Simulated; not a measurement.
# Li2PbSiS4, a composed functional: a self-consistent calculation at fixed positions

Program: an electronic-structure code (development build), plane waves with its own PAW datasets. The cell is a known structure type with other elements put in, at an estimated volume, with no exact symmetry. It was generated, and needn't be a real material.

## Input

Lengths are in Å, energies in eV and positions fractional. Keys for the starting density, mixing and convergence are left out.

```yaml
crystal:
  lattice:
    - [-3.25897079, 3.25484738, 3.93777402]
    - [3.25370501, -3.24410591, 3.92439866]
    - [3.28588298, 3.2710181, -3.92879858]
  atoms:
    - { symbol: Li, position: [0.753441, 0.25457, 0.489817] }
    - { symbol: Li, position: [0.252453, 0.740152, 0.485199] }
    - { symbol: Pb, position: [0.52066, 0.501179, 0.016675] }
    - { symbol: Si, position: [0.997759, 0.028175, 0.981999] }
    - { symbol: S, position: [0.336036, 0.339905, 0.385824] }
    - { symbol: S, position: [0.655964, 0.016546, 0.977903] }
    - { symbol: S, position: [0.944823, 0.979793, 0.603258] }
    - { symbol: S, position: [0.038299, 0.641203, 0.010431] }
kpoints:
  mp_grid: { grid: [4, 4, 4], shift: [0.0, 0.0, 0.5] }
magnetization:
  spin_polarized: false
scf:
  occupations: { method: cold, width: 0.0488 }
  lower_state_search: "off"
hamiltonian:
  pseudopotentials: { kind: paw }
  xc: { exchange: rpw86, correlation: lda }
basis:
  ecutwfc: 420
```

## Result

- Free energy: -16907.4974 eV per cell, -2113.4372 eV per atom (its zero depends on the PAW datasets)
- Energy extrapolated to zero smearing: -16907.4974 eV per cell
- Valence electrons: 48
- k-points at the start of the run: 32
- Spin: not polarised

Electrons near each atom are the smooth valence density's integral over a sphere (radii in Å: Li 1.40, Pb 1.40, Si 1.40, S 1.32). The spheres may overlap, only waves up to 11 Å⁻¹ are summed, and the values aren't ionic charges.

| Atom | Electrons |
|---|---|
| Li 1 | 2.77 |
| Li 2 | 2.80 |
| Pb 3 | 11.78 |
| Si 4 | 4.03 |
| S 5 | 5.50 |
| S 6 | 5.56 |
| S 7 | 5.54 |
| S 8 | 5.35 |

Long-wave Fourier components of the smooth valence density, as its integral over the cell times exp(-iG·r), in electrons:

| h k l | d, Å | Re | Im |
|---|---|---|---|
| 1 0 -1 | 5.031 | -3.77 | 0.93 |
| 1 0 0 | 5.028 | -4.32 | 1.73 |
| 0 1 0 | 5.024 | -4.79 | -0.54 |
| 0 1 -1 | 5.015 | -5.80 | -1.35 |
| 0 0 1 | 4.638 | 9.80 | -1.10 |
| 1 -1 0 | 4.600 | 10.1 | 1.10 |
| 1 1 -1 | 3.931 | 0.95 | -0.56 |
| 1 -1 -1 | 3.270 | 4.74 | -0.26 |
| 1 -1 1 | 3.263 | 2.85 | -1.72 |
| 1 1 0 | 3.000 | 10.9 | 7.42 |
| 1 1 -2 | 2.998 | 11.7 | 8.76 |
| 2 0 -1 | 2.993 | 11.9 | -10.4 |
| 0 2 -1 | 2.984 | 11.8 | -8.30 |
| 0 1 1 | 2.748 | -7.19 | 6.19 |

This state isn't known to be the ground state.
